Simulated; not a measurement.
# PbCuF6, LDA with spin-orbit coupling: a self-consistent calculation at fixed positions

Program: an electronic-structure code (development build), plane waves with its own PAW datasets. The cell is a known structure type with other elements put in, at an estimated volume. It was generated, and needn't be a real material.

## Input

Lengths are in Å, energies in eV and positions fractional. Keys for the starting density, mixing and convergence are left out.

```yaml
crystal:
  lattice:
    - [2.605597, 4.513024, 0.0]
    - [-2.605597, 4.513024, 0.0]
    - [0.0, -3.008679, 4.667739]
  atoms:
    - { symbol: Pb, position: [0.5, 0.5, 0.5] }
    - { symbol: Cu, position: [0.0, 0.0, 0.0], spin: 1, spin_axis: [0.0, -0.54178, 0.84052] }
    - { symbol: F, position: [0.239, 0.619, 0.76] }
    - { symbol: F, position: [0.902, 0.239, 0.76] }
    - { symbol: F, position: [0.619, 0.902, 0.76] }
    - { symbol: F, position: [0.761, 0.381, 0.24] }
    - { symbol: F, position: [0.098, 0.761, 0.24] }
    - { symbol: F, position: [0.381, 0.098, 0.24] }
kpoints:
  mp_grid: { grid: [4, 4, 4], shift: [0.0, 0.0, 0.5] }
magnetization:
  noncollinear: true
  spin_orbit: true
scf:
  occupations: { method: fermi_dirac }
hamiltonian:
  pseudopotentials: { kind: paw_fr }
  xc: lda
basis:
  ecutwfc: 420
```

## Result

- Free energy: -22954.4002 eV per cell, -2869.3000 eV per atom (its zero depends on the PAW datasets)
- Energy extrapolated to zero smearing: -22954.3547 eV per cell
- Valence electrons: 75
- k-points at the start of the run: 32
- Spin: spinor wavefunctions
- Total spin moment of the cell: about (0.0, -0.5, 0.8) μB

Electrons near each atom are the smooth valence density's integral over a sphere (radii in Å: Pb 1.40, Cu 1.40, F 0.96). The spheres may overlap, only waves up to 11 Å⁻¹ are summed, and the values aren't ionic charges. The spin moments are the program's own, under a smooth weight round each atom that overlaps its neighbours', so an atom can show some of a neighbour's spin and they needn't add up to the total.

| Atom | Electrons | Spin moment (x, y, z), μB |
|---|---|---|
| Pb 1 | 12.11 | 0.00, 0.00, 0.00 |
| Cu 2 | 18.98 | 0.00, -0.40, 0.62 |
| F 3 | 6.65 | 0.00, -0.04, 0.06 |
| F 4 | 6.65 | 0.00, -0.04, 0.06 |
| F 5 | 6.65 | 0.00, -0.04, 0.06 |
| F 6 | 6.65 | 0.00, -0.04, 0.06 |
| F 7 | 6.65 | 0.00, -0.04, 0.06 |
| F 8 | 6.65 | 0.00, -0.04, 0.06 |

Long-wave Fourier components of the smooth valence density, as its integral over the cell times exp(-iG·r), in electrons:

| h k l | d, Å | Re | Im |
|---|---|---|---|
| 0 0 1 | 4.668 | 8.77 | 0.00 |
| 0 1 0 | 4.295 | 8.40 | 0.00 |
| 1 0 0 | 4.295 | 8.40 | 0.00 |
| 1 1 -1 | 4.295 | 8.40 | 0.00 |
| 1 1 0 | 3.793 | 27.7 | 0.00 |
| 0 1 -1 | 3.793 | 27.7 | 0.00 |
| 1 0 -1 | 3.793 | 27.7 | 0.00 |
| 0 1 1 | 2.766 | 18.0 | 0.00 |
| 1 0 1 | 2.766 | 18.0 | 0.00 |
| 1 1 -2 | 2.766 | 18.0 | 0.00 |
| 1 -1 0 | 2.606 | 5.33 | 0.00 |
| 1 2 -1 | 2.606 | 5.33 | 0.00 |
| 2 1 -1 | 2.606 | 5.33 | 0.00 |
| 1 1 1 | 2.380 | 5.95 | 0.00 |

This state isn't known to be the ground state.
